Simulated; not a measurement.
# HfS3, r2SCAN: a self-consistent calculation at fixed positions

Program: an electronic-structure code (development build), plane waves with its own PAW datasets. The system is an isolated atom, molecule or cluster in a periodic box.

## Input

Lengths are in Å, energies in eV and positions fractional. Keys for the starting density, mixing and convergence are left out.

```yaml
crystal:
  lattice:
    - [15.797665, 0.0, 0.0]
    - [0.0, 15.797665, 0.0]
    - [0.0, 0.0, 15.797665]
  atoms:
    - { symbol: Hf, position: [0.5, 0.5, 0.5] }
    - { symbol: S, position: [0.645315977, 0.5, 0.559698247] }
    - { symbol: S, position: [0.427342011, 0.625847328, 0.559698247] }
    - { symbol: S, position: [0.427342011, 0.374152672, 0.559698247] }
kpoints:
  mp_grid: { grid: [1, 1, 1], shift: [0.0, 0.0, 0.0] }
magnetization:
  spin_polarized: false
scf:
  occupations: { method: fermi_dirac }
  lower_state_search: "off"
hamiltonian:
  pseudopotentials: { kind: paw }
  xc: r2scan
basis:
  ecutwfc: 500
```

## Result

- Free energy: -18448.4061 eV per cell, -4612.1015 eV per atom (its zero depends on the PAW datasets)
- Energy extrapolated to zero smearing: -18448.2694 eV per cell
- Valence electrons: 44
- k-points at the start of the run: 1
- Spin: not polarised

Electrons near each atom are the smooth valence density's integral over a sphere (radii in Å: Hf 1.40, S 1.32). The spheres may overlap, only waves up to 11 Å⁻¹ are summed, and the values aren't ionic charges.

| Atom | Electrons |
|---|---|
| Hf 1 | 23.79 |
| S 2 | 5.05 |
| S 3 | 5.05 |
| S 4 | 5.05 |

Long-wave Fourier components of the smooth valence density, as its integral over the cell times exp(-iG·r), in electrons:

| h k l | d, Å | Re | Im |
|---|---|---|---|
| 0 0 1 | 15.798 | -41.7 | 6.76 |
| 0 1 0 | 15.798 | -39.4 | 0.00 |
| 1 0 0 | 15.798 | -39.4 | -0.54 |
| 0 1 1 | 11.171 | 37.6 | -5.30 |
| 0 1 -1 | 11.171 | 37.6 | 5.30 |
| 1 0 1 | 11.171 | 37.8 | -4.81 |
| 1 0 -1 | 11.171 | 37.4 | 5.79 |
| 1 1 0 | 11.171 | 35.4 | -1.00 |
| 1 -1 0 | 11.171 | 35.4 | -1.00 |
| 1 1 1 | 9.121 | -33.6 | 4.95 |
| 1 1 -1 | 9.121 | -34.3 | -3.15 |
| 1 -1 1 | 9.121 | -33.6 | 4.95 |
| 1 -1 -1 | 9.121 | -34.3 | -3.15 |
| 0 0 2 | 7.899 | 35.9 | -11.4 |

This state isn't known to be the ground state.
